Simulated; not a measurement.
# ReTi, a composed functional: a self-consistent calculation at fixed positions

Program: an electronic-structure code (development build), plane waves with its own PAW datasets. The cell is strained, with displaced atoms. It was generated, and needn't be a real material.

## Input

Lengths are in Å, energies in eV and positions fractional. Keys for the starting density, mixing and convergence are left out.

```yaml
crystal:
  lattice:
    - [3.101332, -0.009782, -0.016471]
    - [-0.009782, 3.156325, -0.00658]
    - [-0.016471, -0.00658, 3.111481]
  atoms:
    - { symbol: Re, position: [0.023663, 0.966222, 0.007695], spin: 2.0 }
    - { symbol: Ti, position: [0.479244, 0.483079, 0.510464], spin: 1.0 }
kpoints:
  mp_grid: { grid: [6, 6, 6], shift: [0, 0, 0] }
magnetization:
  spin_polarized: true
scf:
  occupations: { method: fermi_dirac }
hamiltonian:
  pseudopotentials: { kind: paw }
  xc:
    exchange: pbe
    correlation: pbe
    exx: { coeff: 0.328, omega: 0.15 }
basis:
  ecutwfc: 420
```

## Result

- Free energy: -13369.0957 eV per cell, -6684.5479 eV per atom (its zero depends on the PAW datasets)
- Energy extrapolated to zero smearing: -13369.0775 eV per cell
- Valence electrons: 27
- k-points at the start of the run: 112
- Spin: collinear, with every site's spin moment under 0.01 μB

Electrons near each atom are the smooth valence density's integral over a sphere (radii in Å: Re 1.40, Ti 1.40). The spheres may overlap, only waves up to 11 Å⁻¹ are summed, and the values aren't ionic charges.

| Atom | Electrons |
|---|---|
| Re 1 | 13.78 |
| Ti 2 | 11.26 |

Long-wave Fourier components of the smooth valence density, as its integral over the cell times exp(-iG·r), in electrons:

| h k l | d, Å | Re | Im |
|---|---|---|---|
| 0 1 0 | 3.156 | 0.97 | 1.04 |
| 0 0 1 | 3.111 | 1.10 | 0.08 |
| 1 0 0 | 3.101 | 1.05 | -2.26 |
| 0 1 -1 | 2.220 | 10.5 | 2.31 |
| 1 -1 0 | 2.219 | 10.4 | -1.78 |
| 0 1 1 | 2.211 | 10.6 | 1.09 |
| 1 0 -1 | 2.208 | 10.6 | 0.50 |
| 1 1 0 | 2.205 | 10.5 | 1.59 |
| 1 0 1 | 2.185 | 10.4 | -0.69 |
| 1 -1 -1 | 1.811 | -0.65 | -1.47 |
| 1 1 -1 | 1.808 | -0.33 | -0.82 |
| 1 -1 1 | 1.803 | -0.79 | -1.25 |
| 1 1 1 | 1.790 | -0.46 | -0.63 |
| 0 2 0 | 1.578 | 5.52 | 1.74 |

This state isn't known to be the ground state.
